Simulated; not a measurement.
# Ba2Na6WH3, PBE: a self-consistent calculation at fixed positions

Program: an electronic-structure code (development build), plane waves with its own PAW datasets. The cell is disordered. It was generated, and needn't be a real material.

## Input

Lengths are in Å, energies in eV and positions fractional. Keys for the starting density, mixing and convergence are left out.

```yaml
crystal:
  lattice:
    - [6.523895, 1.49873, -0.135492]
    - [0.194943, 7.374453, -0.452598]
    - [-0.222642, 0.664557, 5.570681]
  atoms:
    - { symbol: Ba, position: [0.696973, 0.829859, 0.194931] }
    - { symbol: Ba, position: [0.664946, 0.214717, 0.803522] }
    - { symbol: Na, position: [0.470895, 0.853012, 0.681584] }
    - { symbol: Na, position: [0.858649, 0.552972, 0.666182] }
    - { symbol: Na, position: [0.056721, 0.839532, 0.806425] }
    - { symbol: W, position: [0.258719, 0.664444, 0.263429] }
    - { symbol: Na, position: [0.915157, 0.39352, 0.195101] }
    - { symbol: Na, position: [0.192953, 0.186479, 0.858766] }
    - { symbol: Na, position: [0.341972, 0.20576, 0.366452] }
    - { symbol: H, position: [0.793253, 0.946897, 0.565675] }
    - { symbol: H, position: [0.599025, 0.606408, 0.926924] }
    - { symbol: H, position: [0.926276, 0.057679, 0.530199] }
kpoints:
  mp_grid: { grid: [3, 3, 3], shift: [0.0, 0.5, 0.5] }
magnetization:
  spin_polarized: false
scf:
  occupations: { method: fermi_dirac }
  lower_state_search: "off"
hamiltonian:
  pseudopotentials: { kind: paw }
  xc: pbe
basis:
  ecutwfc: 420
```

## Result

- Free energy: -31239.8435 eV per cell, -2603.3203 eV per atom (its zero depends on the PAW datasets)
- Energy extrapolated to zero smearing: -31239.6536 eV per cell
- Valence electrons: 91
- k-points at the start of the run: 14
- Spin: not polarised

Electrons near each atom are the smooth valence density's integral over a sphere (radii in Å: Ba 1.40, Na 1.40, W 1.40, H 0.66). The spheres may overlap, only waves up to 11 Å⁻¹ are summed, and the values aren't ionic charges.

| Atom | Electrons |
|---|---|
| Ba 1 | 7.49 |
| Ba 2 | 7.47 |
| Na 3 | 8.45 |
| Na 4 | 8.38 |
| Na 5 | 8.45 |
| W 6 | 11.92 |
| Na 7 | 8.35 |
| Na 8 | 8.39 |
| Na 9 | 8.37 |
| H 10 | 0.63 |
| H 11 | 0.61 |
| H 12 | 0.58 |

Long-wave Fourier components of the smooth valence density, as its integral over the cell times exp(-iG·r), in electrons:

| h k l | d, Å | Re | Im |
|---|---|---|---|
| 0 1 0 | 7.140 | 0.85 | 6.11 |
| 1 0 0 | 6.475 | 3.57 | -4.84 |
| 0 0 1 | 5.599 | 0.58 | 3.91 |
| 1 1 0 | 5.543 | -10.9 | -5.74 |
| 0 1 1 | 4.556 | 1.88 | 9.21 |
| 1 0 -1 | 4.339 | 13.8 | -1.19 |
| 1 -1 0 | 4.287 | -9.41 | -4.86 |
| 0 1 -1 | 4.270 | 1.01 | -14.8 |
| 1 0 1 | 4.138 | -0.38 | 3.60 |
| 1 1 1 | 3.961 | 11.2 | -0.40 |
| 1 1 -1 | 3.919 | -0.90 | -2.09 |
| 0 2 0 | 3.570 | -17.7 | 0.38 |
| 1 -1 -1 | 3.528 | -10.7 | -2.47 |
| 1 2 0 | 3.525 | -4.60 | 18.6 |

This state isn't known to be the ground state.
